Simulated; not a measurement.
# Pd2O4Ag4, PBE: a self-consistent calculation at fixed positions

Program: an electronic-structure code (development build), plane waves with its own PAW datasets. The cell is strained, with displaced atoms. It was generated, and needn't be a real material.

## Input

Lengths are in Å, energies in eV and positions fractional. Keys for the starting density, mixing and convergence are left out.

```yaml
crystal:
  lattice:
    - [0.048283, 6.026911, -0.009887]
    - [4.286015, 0.036559, -0.004886]
    - [2.160386, 1.53314, -4.939746]
  atoms:
    - { symbol: Pd, position: [0.009788, 0.998129, 0.993104] }
    - { symbol: Pd, position: [0.497698, 0.002941, 0.989681] }
    - { symbol: O, position: [0.178875, 0.870832, 0.278168] }
    - { symbol: O, position: [0.680686, 0.871272, 0.272923] }
    - { symbol: O, position: [0.308786, 0.142879, 0.730572] }
    - { symbol: O, position: [0.822561, 0.138073, 0.722033] }
    - { symbol: Ag, position: [0.173467, 0.362524, 0.284565] }
    - { symbol: Ag, position: [0.673378, 0.348599, 0.28777] }
    - { symbol: Ag, position: [0.318737, 0.630249, 0.719265] }
    - { symbol: Ag, position: [0.82525, 0.643775, 0.706929] }
kpoints:
  mp_grid: { grid: [3, 5, 4], shift: [0.0, 0.5, 0.0] }
magnetization:
  spin_polarized: false
scf:
  occupations: { method: fermi_dirac }
  lower_state_search: "off"
hamiltonian:
  pseudopotentials: { kind: paw }
  xc: pbe
basis:
  ecutwfc: 420
```

## Result

- Free energy: -46568.6474 eV per cell, -4656.8647 eV per atom (its zero depends on the PAW datasets)
- Energy extrapolated to zero smearing: -46568.6273 eV per cell
- Valence electrons: 136
- k-points at the start of the run: 31
- Spin: not polarised

Electrons near each atom are the smooth valence density's integral over a sphere (radii in Å: Pd 1.40, O 0.95, Ag 1.40). The spheres may overlap, only waves up to 11 Å⁻¹ are summed, and the values aren't ionic charges.

| Atom | Electrons |
|---|---|
| Pd 1 | 17.79 |
| Pd 2 | 17.65 |
| O 3 | 5.65 |
| O 4 | 5.63 |
| O 5 | 5.72 |
| O 6 | 5.65 |
| Ag 7 | 18.15 |
| Ag 8 | 18.13 |
| Ag 9 | 18.17 |
| Ag 10 | 18.13 |

Long-wave Fourier components of the smooth valence density, as its integral over the cell times exp(-iG·r), in electrons:

| h k l | d, Å | Re | Im |
|---|---|---|---|
| 1 0 0 | 5.758 | 1.07 | -1.65 |
| 0 0 1 | 4.935 | 12.2 | 1.57 |
| 1 0 1 | 4.451 | 0.00 | -1.99 |
| 0 1 1 | 3.934 | 4.04 | -0.10 |
| 0 1 0 | 3.928 | 3.11 | -1.42 |
| 1 1 1 | 3.468 | 0.23 | -1.49 |
| 1 -1 0 | 3.413 | -0.04 | -0.36 |
| 1 0 -1 | 3.297 | -1.34 | -2.51 |
| 1 1 0 | 3.099 | -0.14 | 1.97 |
| 1 -1 -1 | 3.066 | -0.06 | -1.94 |
| 2 0 1 | 2.884 | -20.3 | -1.07 |
| 2 0 0 | 2.879 | -17.9 | -2.25 |
| 1 1 2 | 2.632 | -0.23 | -1.10 |
| 0 1 2 | 2.612 | 47.8 | 3.94 |

This state isn't known to be the ground state.
